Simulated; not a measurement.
# SrO6GaTe, r2SCAN: a self-consistent calculation at fixed positions

Program: an electronic-structure code (development build), plane waves with its own PAW datasets. The cell is a known structure type with other elements put in, at an estimated volume. It was generated, and needn't be a real material.

## Input

Lengths are in Å, energies in eV and positions fractional. Keys for the starting density, mixing and convergence are left out.

```yaml
crystal:
  lattice:
    - [2.56648, 4.445274, 0.0]
    - [-2.56648, 4.445274, 0.0]
    - [0.0, 0.0, 5.475734]
  atoms:
    - { symbol: Sr, position: [0.0, 0.0, 0.0] }
    - { symbol: O, position: [0.38, 0.625, 0.3111] }
    - { symbol: O, position: [0.995, 0.38, 0.3111] }
    - { symbol: O, position: [0.625, 0.995, 0.3111] }
    - { symbol: O, position: [0.995, 0.625, 0.6889] }
    - { symbol: O, position: [0.625, 0.38, 0.6889] }
    - { symbol: O, position: [0.38, 0.995, 0.6889] }
    - { symbol: Ga, position: [0.6667, 0.6666, 0.5] }
    - { symbol: Te, position: [0.3333, 0.3334, 0.5] }
kpoints:
  mp_grid: { grid: [4, 4, 4], shift: [0.0, 0.0, 0.5] }
magnetization:
  spin_polarized: false
scf:
  occupations: { method: methfessel_paxton, width: 0.0223 }
  lower_state_search: "off"
hamiltonian:
  pseudopotentials: { kind: paw }
  xc: r2scan
basis:
  ecutwfc: 500
```

## Result

- Free energy: -17751.5051 eV per cell, -1972.3895 eV per atom (its zero depends on the PAW datasets)
- Energy extrapolated to zero smearing: -17751.5052 eV per cell
- Valence electrons: 75
- k-points at the start of the run: 20
- Spin: not polarised

Electrons near each atom are the smooth valence density's integral over a sphere (radii in Å: Sr 1.40, O 0.95, Ga 1.40, Te 1.40). The spheres may overlap, only waves up to 11 Å⁻¹ are summed, and the values aren't ionic charges.

| Atom | Electrons |
|---|---|
| Sr 1 | 7.98 |
| O 2 | 5.77 |
| O 3 | 5.77 |
| O 4 | 5.77 |
| O 5 | 5.77 |
| O 6 | 5.77 |
| O 7 | 5.77 |
| Ga 8 | 13.71 |
| Te 9 | 15.29 |

Long-wave Fourier components of the smooth valence density, as its integral over the cell times exp(-iG·r), in electrons:

| h k l | d, Å | Re | Im |
|---|---|---|---|
| 0 0 1 | 5.476 | -29.2 | 0.00 |
| 1 1 0 | 4.445 | -9.17 | 0.46 |
| 1 0 0 | 4.445 | -9.17 | -0.46 |
| 0 1 0 | 4.445 | -9.18 | -0.46 |
| 1 1 1 | 3.451 | 16.8 | -0.27 |
| 1 1 -1 | 3.451 | 16.8 | -0.27 |
| 1 0 1 | 3.451 | 16.8 | 0.27 |
| 1 0 -1 | 3.451 | 16.8 | 0.27 |
| 0 1 1 | 3.451 | 16.8 | 0.27 |
| 0 1 -1 | 3.451 | 16.8 | 0.27 |
| 0 0 2 | 2.738 | 2.87 | 0.00 |
| 2 1 0 | 2.567 | 8.71 | 0.00 |
| 1 2 0 | 2.567 | 8.71 | 0.00 |
| 1 -1 0 | 2.567 | 8.71 | 0.00 |

This state isn't known to be the ground state.
